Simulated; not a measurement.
# Se7CrLu8, PBE: a self-consistent calculation at fixed positions

Program: an electronic-structure code (development build), plane waves with its own PAW datasets. The cell is a crystal's, with a point defect. It was generated, and needn't be a real material.

## Input

Lengths are in Å, energies in eV and positions fractional. Keys for the starting density, mixing and convergence are left out.

```yaml
crystal:
  lattice:
    - [-2.692647, 5.443189, 2.609292]
    - [5.652236, -0.049132, 5.583791]
    - [2.763842, 5.563517, -2.778752]
  atoms:
    - { symbol: Se, position: [0.246446, 0.477913, 0.229042] }
    - { symbol: Se, position: [0.253816, 0.991953, 0.273445] }
    - { symbol: Se, position: [0.790675, 0.754689, 0.243281] }
    - { symbol: Se, position: [0.712275, 0.019929, 0.788432] }
    - { symbol: Se, position: [0.740398, 0.262903, 0.266827] }
    - { symbol: Se, position: [0.72776, 0.519574, 0.805382] }
    - { symbol: Se, position: [0.225796, 0.249523, 0.822886] }
    - { symbol: Cr, position: [0.240581, 0.72317, 0.782291] }
    - { symbol: Lu, position: [0.00768, 0.029589, 0.014544] }
    - { symbol: Lu, position: [0.016075, 0.473371, 0.992749] }
    - { symbol: Lu, position: [0.524325, 0.513624, 0.463144] }
    - { symbol: Lu, position: [0.487521, 0.775187, 0.045966] }
    - { symbol: Lu, position: [0.501894, 0.006134, 0.452604] }
    - { symbol: Lu, position: [0.494983, 0.233492, 0.026549] }
    - { symbol: Lu, position: [0.981571, 0.258444, 0.478781] }
    - { symbol: Lu, position: [0.047001, 0.76878, 0.506632] }
kpoints:
  mp_grid: { grid: [3, 3, 3], shift: [0.5, 0.5, 0.0] }
magnetization:
  spin_polarized: false
scf:
  occupations: { method: fermi_dirac }
  lower_state_search: "off"
hamiltonian:
  pseudopotentials: { kind: paw }
  xc: pbe
basis:
  ecutwfc: 420
```

## Result

- Free energy: -159532.4062 eV per cell, -9970.7754 eV per atom (its zero depends on the PAW datasets)
- Energy extrapolated to zero smearing: -159532.1996 eV per cell
- Valence electrons: 326
- k-points at the start of the run: 14
- Spin: not polarised

Electrons near each atom are the smooth valence density's integral over a sphere (radii in Å: Se 1.40, Cr 1.40, Lu 1.40). The spheres may overlap, only waves up to 11 Å⁻¹ are summed, and the values aren't ionic charges.

| Atom | Electrons |
|---|---|
| Se 1 | 15.41 |
| Se 2 | 15.72 |
| Se 3 | 15.28 |
| Se 4 | 15.31 |
| Se 5 | 15.60 |
| Se 6 | 15.19 |
| Se 7 | 15.61 |
| Cr 8 | 13.36 |
| Lu 9 | 23.21 |
| Lu 10 | 23.43 |
| Lu 11 | 23.02 |
| Lu 12 | 23.15 |
| Lu 13 | 23.16 |
| Lu 14 | 23.30 |
| Lu 15 | 23.04 |
| Lu 16 | 23.05 |

Long-wave Fourier components of the smooth valence density, as its integral over the cell times exp(-iG·r), in electrons:

| h k l | d, Å | Re | Im |
|---|---|---|---|
| 0 1 0 | 7.944 | 4.80 | -10.7 |
| 0 0 1 | 6.383 | 16.9 | -29.5 |
| 1 0 0 | 6.199 | -0.64 | -5.31 |
| 1 0 1 | 5.501 | -0.64 | 6.65 |
| 0 1 1 | 4.984 | -2.90 | -17.5 |
| 0 1 -1 | 4.968 | 0.35 | -5.00 |
| 1 -1 0 | 4.929 | -12.8 | 3.97 |
| 1 1 0 | 4.846 | -0.22 | -8.26 |
| 1 -1 1 | 4.550 | 4.59 | 11.9 |
| 1 1 1 | 4.496 | -25.4 | 0.93 |
| 0 2 0 | 3.972 | 0.42 | 0.85 |
| 1 0 -1 | 3.833 | 1.68 | -17.4 |
| 1 -1 -1 | 3.469 | 8.45 | 12.0 |
| 1 1 -1 | 3.435 | -13.9 | 2.29 |

This state isn't known to be the ground state.
